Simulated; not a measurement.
# HoC2GaBaGeH, PBE: a self-consistent calculation at fixed positions

Program: an electronic-structure code (development build), plane waves with its own PAW datasets. The cell is a stack of two films. It was generated, and needn't be a real material.

## Input

Lengths are in Å, energies in eV and positions fractional. Keys for the starting density, mixing and convergence are left out.

```yaml
crystal:
  lattice:
    - [4.055744, -0.000987, -0.007914]
    - [-0.001097, 4.533224, 0.010993]
    - [-0.015274, 0.019088, 7.934411]
  atoms:
    - { symbol: Ho, position: [0.179704, 0.269266, 0.142938] }
    - { symbol: C, position: [0.709476, 0.772178, 0.208571] }
    - { symbol: C, position: [0.689194, 0.764653, 0.084973] }
    - { symbol: Ga, position: [0.332909, 0.790604, 0.649098] }
    - { symbol: Ba, position: [0.836044, 0.248215, 0.426977] }
    - { symbol: Ge, position: [0.832483, 0.696383, 0.863344] }
    - { symbol: H, position: [0.317319, 0.132684, 0.648557] }
kpoints:
  mp_grid: { grid: [5, 4, 3], shift: [0.0, 0.5, 0.5] }
magnetization:
  spin_polarized: false
scf:
  occupations: { method: fermi_dirac }
  lower_state_search: "off"
hamiltonian:
  pseudopotentials: { kind: paw }
  xc: pbe
basis:
  ecutwfc: 420
```

## Result

- Free energy: -25853.5672 eV per cell, -3693.3667 eV per atom (its zero depends on the PAW datasets)
- Energy extrapolated to zero smearing: -25853.2333 eV per cell
- Valence electrons: 67
- k-points at the start of the run: 30
- Spin: not polarised

Electrons near each atom are the smooth valence density's integral over a sphere (radii in Å: Ho 1.40, C 1.06, Ga 1.40, Ba 1.40, Ge 1.40, H 0.66). The spheres may overlap, only waves up to 11 Å⁻¹ are summed, and the values aren't ionic charges.

| Atom | Electrons |
|---|---|
| Ho 1 | 19.05 |
| C 2 | 5.01 |
| C 3 | 5.13 |
| Ga 4 | 12.09 |
| Ba 5 | 7.53 |
| Ge 6 | 13.09 |
| H 7 | 0.69 |

Long-wave Fourier components of the smooth valence density, as its integral over the cell times exp(-iG·r), in electrons:

| h k l | d, Å | Re | Im |
|---|---|---|---|
| 0 0 1 | 7.934 | 9.47 | -3.74 |
| 0 1 0 | 4.533 | -1.82 | 4.62 |
| 1 0 0 | 4.056 | 7.77 | -4.31 |
| 0 0 2 | 3.967 | -6.74 | -15.0 |
| 0 1 1 | 3.944 | -30.7 | -0.06 |
| 0 1 -1 | 3.928 | 20.4 | -1.36 |
| 1 0 -1 | 3.617 | 11.9 | 7.84 |
| 1 0 1 | 3.606 | 3.13 | -2.63 |
| 1 -1 0 | 3.023 | 11.0 | 5.81 |
| 1 1 0 | 3.022 | -18.6 | -12.0 |
| 0 1 2 | 2.993 | -8.54 | -8.15 |
| 0 1 -2 | 2.978 | 8.08 | 0.90 |
| 1 0 -2 | 2.841 | 27.0 | -1.42 |
| 1 -1 -1 | 2.831 | 8.61 | 11.2 |

This state isn't known to be the ground state.
